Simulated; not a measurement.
# NiIn, ωPBEh: a self-consistent calculation at fixed positions

Program: an electronic-structure code (development build), plane waves with its own PAW datasets. The cell is a known structure type with other elements put in, then strained and with its atoms displaced. It was generated, and needn't be a real material.

## Input

Lengths are in Å, energies in eV and positions fractional. Keys for the starting density, mixing and convergence are left out.

```yaml
crystal:
  lattice:
    - [3.069597, 0.007593, -0.002446]
    - [0.007593, 3.074185, -0.001348]
    - [-0.002446, -0.001348, 3.086003]
  atoms:
    - { symbol: Ni, position: [0.546391, 0.543747, 0.500311], spin: 2.0 }
    - { symbol: In, position: [0.056404, 0.066106, 0.925678] }
kpoints:
  mp_grid: { grid: [4, 4, 4], shift: [0, 0, 0] }
magnetization:
  spin_polarized: true
scf:
  occupations: { method: cold, width: 0.0514 }
hamiltonian:
  pseudopotentials: { kind: paw }
  xc: wpbeh
basis:
  ecutwfc: 420
```

## Result

The hybrid ran on the mesh above. Its free energy and density were then corrected to a 6×6×6 mesh, by adding the change that a PBE run showed between the two meshes.

- Free energy: -11437.1927 eV per cell, -5718.5963 eV per atom (its zero depends on the PAW datasets)
- Valence electrons: 31
- k-points at the start of the run: 36
- Spin: collinear
- Total spin moment of the cell: about 0.1 μB

Electrons near each atom are the smooth valence density's integral over a sphere (radii in Å: Ni 1.38, In 1.40). The spheres may overlap, only waves up to 11 Å⁻¹ are summed, and the values aren't ionic charges. The spin moments are the program's own, from other spheres that don't overlap.

| Atom | Electrons | Spin moment, μB |
|---|---|---|
| Ni 1 | 17.87 | 0.06 |
| In 2 | 11.75 | 0.01 |

Long-wave Fourier components of the smooth valence density, as the integral over the cell of the density times exp(-iG·r), in electrons:

| h k l | d, Å | Re | Im |
|---|---|---|---|
| 0 0 1 | 3.086 | -7.00 | 3.56 |
| 0 1 0 | 3.074 | -6.32 | 0.64 |
| 1 0 0 | 3.070 | -6.07 | 1.31 |
| 0 1 -1 | 2.179 | 14.2 | -7.14 |
| 1 0 -1 | 2.178 | 14.4 | -7.10 |
| 1 1 0 | 2.178 | 13.3 | -9.76 |
| 0 1 1 | 2.177 | 16.2 | -2.81 |
| 1 0 1 | 2.175 | 16.0 | -2.67 |
| 1 -1 0 | 2.167 | 16.5 | 0.13 |
| 1 1 -1 | 1.781 | -6.73 | 1.33 |
| 1 1 1 | 1.778 | -4.22 | 3.93 |
| 1 -1 -1 | 1.774 | -5.85 | -1.42 |
| 1 -1 1 | 1.773 | -6.07 | 2.17 |
| 0 0 2 | 1.543 | 9.99 | 2.41 |

This state isn't known to be the ground state. The atoms' spin moments are those before the correction to the finer mesh.
